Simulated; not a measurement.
# CoN6C6H3F, PBE: a self-consistent calculation at fixed positions

Program: an electronic-structure code (development build), plane waves with its own PAW datasets. The cell is a crystal's, with a point defect. It was generated, and needn't be a real material.

## Input

Lengths are in Å, energies in eV and positions fractional. Keys for the starting density, mixing and convergence are left out.

```yaml
crystal:
  lattice:
    - [6.454587, 0.003882, -0.001786]
    - [-3.223932, 5.595906, 0.002822]
    - [-0.001593, 0.001987, 5.76541]
  atoms:
    - { symbol: Co, position: [0.015493, 0.023882, 0.978332] }
    - { symbol: "N", position: [0.399277, 0.99823, 0.327697] }
    - { symbol: "N", position: [0.982313, 0.366428, 0.333547] }
    - { symbol: "N", position: [0.637279, 0.649798, 0.326408] }
    - { symbol: "N", position: [0.002296, 0.629372, 0.690912] }
    - { symbol: "N", position: [0.603408, 0.994298, 0.687196] }
    - { symbol: "N", position: [0.37433, 0.399807, 0.689028] }
    - { symbol: C, position: [0.23915, 0.993579, 0.202627] }
    - { symbol: C, position: [0.996541, 0.22933, 0.192534] }
    - { symbol: C, position: [0.755715, 0.743092, 0.17653] }
    - { symbol: C, position: [0.004665, 0.766244, 0.786296] }
    - { symbol: C, position: [0.760651, 0.996383, 0.769854] }
    - { symbol: C, position: [0.248764, 0.237203, 0.806825] }
    - { symbol: H, position: [0.495106, 0.028486, 0.507147] }
    - { symbol: H, position: [0.990833, 0.498225, 0.486864] }
    - { symbol: H, position: [0.507313, 0.505896, 0.504327] }
    - { symbol: F, position: [0.312975, 0.662581, 0.995952] }
kpoints:
  mp_grid: { grid: [3, 3, 3], shift: [0.5, 0.5, 0.5] }
magnetization:
  spin_polarized: false
scf:
  occupations: { method: fermi_dirac }
  lower_state_search: "off"
hamiltonian:
  pseudopotentials: { kind: paw }
  xc: pbe
basis:
  ecutwfc: 420
```

## Result

- Free energy: -9779.6236 eV per cell, -575.2720 eV per atom (its zero depends on the PAW datasets)
- Energy extrapolated to zero smearing: -9779.4913 eV per cell
- Valence electrons: 81
- k-points at the start of the run: 14
- Spin: not polarised

Electrons near each atom are the smooth valence density's integral over a sphere (radii in Å: Co 1.39, N 1.02, C 1.06, H 0.66, F 0.96). The spheres may overlap, only waves up to 11 Å⁻¹ are summed, and the values aren't ionic charges.

| Atom | Electrons |
|---|---|
| Co 1 | 18.00 |
| N 2 | 5.23 |
| N 3 | 5.22 |
| N 4 | 5.48 |
| N 5 | 5.68 |
| N 6 | 5.48 |
| N 7 | 5.33 |
| C 8 | 4.18 |
| C 9 | 4.32 |
| C 10 | 4.72 |
| C 11 | 5.11 |
| C 12 | 4.75 |
| C 13 | 4.70 |
| H 14 | 0.78 |
| H 15 | 0.68 |
| H 16 | 0.62 |
| F 17 | 6.45 |

Long-wave Fourier components of the smooth valence density, as its integral over the cell times exp(-iG·r), in electrons:

| h k l | d, Å | Re | Im |
|---|---|---|---|
| 0 0 1 | 5.765 | 14.2 | 3.42 |
| 0 1 0 | 5.598 | 15.1 | 4.63 |
| 1 0 0 | 5.595 | 14.9 | -6.79 |
| 1 -1 0 | 5.589 | 13.6 | 6.53 |
| 0 1 1 | 4.018 | 13.6 | 4.23 |
| 1 0 -1 | 4.015 | 13.9 | -9.42 |
| 0 1 -1 | 4.015 | 14.2 | 1.64 |
| 1 0 1 | 4.015 | 17.2 | -5.83 |
| 1 -1 -1 | 4.015 | 15.4 | 2.91 |
| 1 -1 1 | 4.011 | 15.3 | 7.14 |
| 1 1 0 | 3.232 | 3.39 | -2.70 |
| 1 -2 0 | 3.229 | 2.77 | 1.94 |
| 2 -1 0 | 3.227 | 5.64 | -0.12 |
| 0 0 2 | 2.883 | -3.99 | 3.52 |

This state isn't known to be the ground state.
